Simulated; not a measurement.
# Cl4Bi2Ag2S2, B3LYP5: a self-consistent calculation at fixed positions

Program: an electronic-structure code (development build), plane waves with its own PAW datasets. The cell is strained, with displaced atoms. It was generated, and needn't be a real material.

## Input

Lengths are in Å, energies in eV and positions fractional. Keys for the starting density, mixing and convergence are left out.

```yaml
crystal:
  lattice:
    - [4.10847, 0.084044, -0.05992]
    - [1.909131, -6.920946, -0.076641]
    - [0.133149, -0.060081, -8.75088]
  atoms:
    - { symbol: Cl, position: [0.310159, 0.34866, 0.454253] }
    - { symbol: Cl, position: [0.665327, 0.665598, 0.932245] }
    - { symbol: Cl, position: [0.658828, 0.704709, 0.567476] }
    - { symbol: Cl, position: [0.237718, 0.368589, 0.093826] }
    - { symbol: Bi, position: [0.232455, 0.425369, 0.766989] }
    - { symbol: Bi, position: [0.734485, 0.546303, 0.249886] }
    - { symbol: Ag, position: [0.063464, 0.934014, 0.522903] }
    - { symbol: Ag, position: [0.964363, 0.002637, 0.998048] }
    - { symbol: S, position: [0.914636, 0.178944, 0.744872] }
    - { symbol: S, position: [0.071501, 0.87579, 0.249426] }
kpoints:
  mp_grid: { grid: [3, 2, 1], shift: [0, 0, 0] }
magnetization:
  spin_polarized: false
scf:
  occupations: { method: gaussian, width: 0.0187 }
hamiltonian:
  pseudopotentials: { kind: paw }
  xc: b3lyp5
basis:
  ecutwfc: 420
```

## Result

The hybrid ran on the mesh above. Its free energy and density were then corrected to a 5×3×2 mesh, by adding the change that a BLYP run showed between the two meshes.

- Free energy: -46150.2764 eV per cell, -4615.0276 eV per atom (its zero depends on the PAW datasets)
- Valence electrons: 108
- k-points at the start of the run: 4
- Spin: not polarised

Electrons near each atom are the smooth valence density's integral over a sphere (radii in Å: Cl 1.28, Bi 1.40, Ag 1.40, S 1.32). The spheres may overlap, only waves up to 11 Å⁻¹ are summed, and the values aren't ionic charges.

| Atom | Electrons |
|---|---|
| Cl 1 | 6.21 |
| Cl 2 | 6.22 |
| Cl 3 | 6.24 |
| Cl 4 | 6.29 |
| Bi 5 | 12.58 |
| Bi 6 | 12.48 |
| Ag 7 | 18.01 |
| Ag 8 | 18.01 |
| S 9 | 5.38 |
| S 10 | 5.29 |

Long-wave Fourier components of the smooth valence density, as its integral over the cell times exp(-iG·r), in electrons:

| h k l | d, Å | Re | Im |
|---|---|---|---|
| 0 0 1 | 8.747 | 0.60 | 2.57 |
| 0 1 0 | 6.958 | 3.03 | 5.39 |
| 0 1 1 | 5.484 | 6.59 | -3.76 |
| 0 1 -1 | 5.407 | -8.15 | -9.76 |
| 0 0 2 | 4.374 | 14.2 | -3.96 |
| 1 0 0 | 3.982 | 28.6 | -3.22 |
| 1 1 0 | 3.893 | 17.0 | 0.16 |
| 0 1 2 | 3.727 | 36.2 | 3.87 |
| 0 1 -2 | 3.679 | 32.7 | 13.1 |
| 1 0 1 | 3.659 | 12.1 | 10.2 |
| 1 1 1 | 3.601 | -8.80 | 0.94 |
| 1 0 -1 | 3.590 | -6.13 | 5.70 |
| 1 1 -1 | 3.514 | 7.37 | 2.61 |
| 0 2 0 | 3.479 | 26.7 | 15.0 |

This state isn't known to be the ground state.
